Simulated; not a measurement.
# CdNi3N, r2SCAN +U: a self-consistent calculation at fixed positions

Program: an electronic-structure code (development build), plane waves with its own PAW datasets. The cell matches entry 1563188 of the Crystallography Open Database, at 0.981 times its volume per atom.

## Input

Lengths are in Å, energies in eV and positions fractional. Keys for the starting density, mixing and convergence are left out.

```yaml
crystal:
  lattice:
    - [3.823738, 0.0, 0.0]
    - [0.0, 3.823738, 0.0]
    - [0.0, 0.0, 3.823738]
  atoms:
    - { symbol: Cd, position: [0.0, 0.0, 0.0], spin: 0.0 }
    - { symbol: Ni, position: [0.0, 0.5, 0.5], spin: 2.0 }
    - { symbol: Ni, position: [0.5, 0.0, 0.5], spin: 2.0 }
    - { symbol: Ni, position: [0.5, 0.5, 0.0], spin: 2.0 }
    - { symbol: "N", position: [0.5, 0.5, 0.5], spin: 0.0 }
kpoints:
  mp_grid: { grid: [5, 5, 5], shift: [0.5, 0.5, 0.5] }
magnetization:
  spin_polarized: true
scf:
  occupations: { method: fermi_dirac, width: 0.0322 }
hamiltonian:
  pseudopotentials: { kind: paw }
  xc: r2scan
  hubbard:
    projectors: all-electron-ortho-atomic
    sites:
      - { species: Ni, l: d, u_eff: 7.0 }
      - { species: "N", l: p, u_eff: 0.0 }
    v: [{ species: [Ni, "N"], l: [d, p], v: 1.18, r_cut: 2.294 }]
basis:
  ecutwfc: 500
```

## Result

- Free energy: -26182.4603 eV per cell, -5236.4921 eV per atom (its zero depends on the PAW datasets)
- Energy extrapolated to zero smearing: -26182.4580 eV per cell
- Valence electrons: 79
- k-points at the start of the run: 10
- Spin: collinear
- Total spin moment of the cell: about 1.2 μB

Electrons near each atom are the smooth valence density's integral over a sphere (radii in Å: Cd 1.40, Ni 1.38, N 1.02). The spheres may overlap, only waves up to 11 Å⁻¹ are summed, and the values aren't ionic charges. The spin moments are the program's own, from other spheres that don't overlap.

| Atom | Electrons | Spin moment, μB |
|---|---|---|
| Cd 1 | 19.06 | -0.08 |
| Ni 2 | 18.23 | 0.60 |
| Ni 3 | 18.23 | 0.60 |
| Ni 4 | 18.23 | 0.60 |
| N 5 | 5.18 | -0.40 |

Long-wave Fourier components of the smooth valence density, as its integral over the cell times exp(-iG·r), in electrons:

| h k l | d, Å | Re | Im |
|---|---|---|---|
| 0 0 1 | 3.824 | -3.54 | 0.00 |
| 0 1 0 | 3.824 | -3.54 | 0.00 |
| 1 0 0 | 3.824 | -3.54 | 0.00 |
| 0 1 1 | 2.704 | 2.53 | 0.00 |
| 0 1 -1 | 2.704 | 2.53 | 0.00 |
| 1 0 1 | 2.704 | 2.53 | 0.00 |
| 1 0 -1 | 2.704 | 2.53 | 0.00 |
| 1 1 0 | 2.704 | 2.53 | 0.00 |
| 1 -1 0 | 2.704 | 2.53 | 0.00 |
| 1 1 1 | 2.208 | 42.1 | 0.00 |
| 1 1 -1 | 2.208 | 42.1 | 0.00 |
| 1 -1 1 | 2.208 | 42.1 | 0.00 |
| 1 -1 -1 | 2.208 | 42.1 | 0.00 |
| 0 0 2 | 1.912 | 41.1 | 0.00 |

This state isn't known to be the ground state.
